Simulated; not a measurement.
# BiAuCs2Br6, PBE0: a self-consistent calculation at fixed positions

Program: an electronic-structure code (development build), plane waves with its own PAW datasets. The cell is a known structure type with other elements put in, at an estimated volume. It was generated, and needn't be a real material.

## Input

Lengths are in Å, energies in eV and positions fractional. Keys for the starting density, mixing and convergence are left out.

```yaml
crystal:
  lattice:
    - [0.0, 5.579963, 5.579963]
    - [5.579963, 0.0, 5.579963]
    - [5.579963, 5.579963, 0.0]
  atoms:
    - { symbol: Bi, position: [0.0, 0.0, 0.0] }
    - { symbol: Au, position: [0.5, 0.5, 0.5] }
    - { symbol: Cs, position: [0.25, 0.25, 0.25] }
    - { symbol: Cs, position: [0.75, 0.75, 0.75] }
    - { symbol: Br, position: [0.25055, 0.74945, 0.25055] }
    - { symbol: Br, position: [0.25055, 0.74945, 0.74945] }
    - { symbol: Br, position: [0.74945, 0.25055, 0.74945] }
    - { symbol: Br, position: [0.74945, 0.25055, 0.25055] }
    - { symbol: Br, position: [0.25055, 0.25055, 0.74945] }
    - { symbol: Br, position: [0.74945, 0.74945, 0.25055] }
kpoints:
  mp_grid: { grid: [2, 2, 2], shift: [0, 0, 0] }
magnetization:
  spin_polarized: false
scf:
  occupations: { method: fermi_dirac, width: 0.0194 }
hamiltonian:
  pseudopotentials: { kind: paw }
  xc: pbe0
basis:
  ecutwfc: 420
```

## Result

The hybrid ran on the mesh above. Its free energy and density were then corrected to a 3×3×3 mesh, by adding the change that a PBE run showed between the two meshes.

- Free energy: -53616.4769 eV per cell, -5361.6477 eV per atom (its zero depends on the PAW datasets)
- Valence electrons: 94
- k-points at the start of the run: 3
- Spin: not polarised

Electrons near each atom are the smooth valence density's integral over a sphere (radii in Å: Bi 1.40, Au 1.40, Cs 1.40, Br 1.40). The spheres may overlap, only waves up to 11 Å⁻¹ are summed, and the values aren't ionic charges.

| Atom | Electrons |
|---|---|
| Bi 1 | 12.62 |
| Au 2 | 17.69 |
| Cs 3 | 6.67 |
| Cs 4 | 6.67 |
| Br 5 | 6.12 |
| Br 6 | 6.12 |
| Br 7 | 6.12 |
| Br 8 | 6.12 |
| Br 9 | 6.12 |
| Br 10 | 6.12 |

Long-wave Fourier components of the smooth valence density, as its integral over the cell times exp(-iG·r), in electrons:

| h k l | d, Å | Re | Im |
|---|---|---|---|
| 1 1 1 | 6.443 | -4.49 | 0.00 |
| 0 0 1 | 6.443 | -4.49 | 0.00 |
| 0 1 0 | 6.443 | -4.49 | 0.00 |
| 1 0 0 | 6.443 | -4.49 | 0.00 |
| 0 1 1 | 5.580 | 26.7 | 0.00 |
| 1 0 1 | 5.580 | 26.7 | 0.00 |
| 1 1 0 | 5.580 | 26.7 | 0.00 |
| 1 1 2 | 3.946 | 24.6 | 0.00 |
| 1 -1 0 | 3.946 | 24.6 | 0.00 |
| 1 2 1 | 3.946 | 24.6 | 0.00 |
| 2 1 1 | 3.946 | 24.6 | 0.00 |
| 0 1 -1 | 3.946 | 24.6 | 0.00 |
| 1 0 -1 | 3.946 | 24.6 | 0.00 |
| 0 2 1 | 3.365 | -4.14 | 0.00 |

This state isn't known to be the ground state.
